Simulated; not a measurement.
# Os2Mo6, PBE: a self-consistent calculation at fixed positions

Program: an electronic-structure code (development build), plane waves with its own PAW datasets. The cell is disordered. It was generated, and needn't be a real material.

## Input

Lengths are in Å, energies in eV and positions fractional. Keys for the starting density, mixing and convergence are left out.

```yaml
crystal:
  lattice:
    - [5.108294, -0.003669, -0.611295]
    - [-0.217872, 5.081745, 0.482039]
    - [-0.436152, -0.668232, 4.882001]
  atoms:
    - { symbol: Os, position: [0.160124, 0.178223, 0.51517] }
    - { symbol: Os, position: [0.686079, 0.087426, 0.311612] }
    - { symbol: Mo, position: [0.38436, 0.754139, 0.605509] }
    - { symbol: Mo, position: [0.892124, 0.77454, 0.665566] }
    - { symbol: Mo, position: [0.705193, 0.197724, 0.815901] }
    - { symbol: Mo, position: [0.274607, 0.817924, 0.085202] }
    - { symbol: Mo, position: [0.912495, 0.515998, 0.222191] }
    - { symbol: Mo, position: [0.285473, 0.31613, 0.021452] }
kpoints:
  mp_grid: { grid: [4, 4, 4], shift: [0.0, 0.0, 0.5] }
magnetization:
  spin_polarized: false
scf:
  occupations: { method: fermi_dirac }
  lower_state_search: "off"
hamiltonian:
  pseudopotentials: { kind: paw }
  xc: pbe
basis:
  ecutwfc: 420
```

## Result

- Free energy: -52498.3903 eV per cell, -6562.2988 eV per atom (its zero depends on the PAW datasets)
- Energy extrapolated to zero smearing: -52498.2645 eV per cell
- Valence electrons: 116
- k-points at the start of the run: 32
- Spin: not polarised

Electrons near each atom are the smooth valence density's integral over a sphere (radii in Å: Os 1.40, Mo 1.40). The spheres may overlap, only waves up to 11 Å⁻¹ are summed, and the values aren't ionic charges.

| Atom | Electrons |
|---|---|
| Os 1 | 15.27 |
| Os 2 | 15.44 |
| Mo 3 | 13.03 |
| Mo 4 | 13.19 |
| Mo 5 | 13.02 |
| Mo 6 | 13.24 |
| Mo 7 | 13.13 |
| Mo 8 | 13.07 |

Long-wave Fourier components of the smooth valence density, as its integral over the cell times exp(-iG·r), in electrons:

| h k l | d, Å | Re | Im |
|---|---|---|---|
| 0 1 0 | 5.095 | 11.3 | -5.70 |
| 1 0 0 | 5.026 | 4.45 | -4.81 |
| 0 0 1 | 4.836 | -5.01 | -2.20 |
| 1 0 -1 | 3.913 | -5.12 | -2.58 |
| 1 -1 0 | 3.697 | -14.1 | 2.20 |
| 0 1 -1 | 3.598 | -4.04 | -8.19 |
| 1 1 0 | 3.470 | -3.08 | 4.05 |
| 0 1 1 | 3.424 | -15.0 | -0.86 |
| 1 0 1 | 3.172 | -5.02 | -6.91 |
| 1 -1 -1 | 3.117 | -8.38 | -17.7 |
| 1 1 -1 | 3.090 | 5.20 | -0.57 |
| 1 -1 1 | 2.785 | -7.33 | 5.06 |
| 1 1 1 | 2.609 | 0.85 | 13.5 |
| 0 2 0 | 2.548 | -20.9 | -5.78 |

This state isn't known to be the ground state.
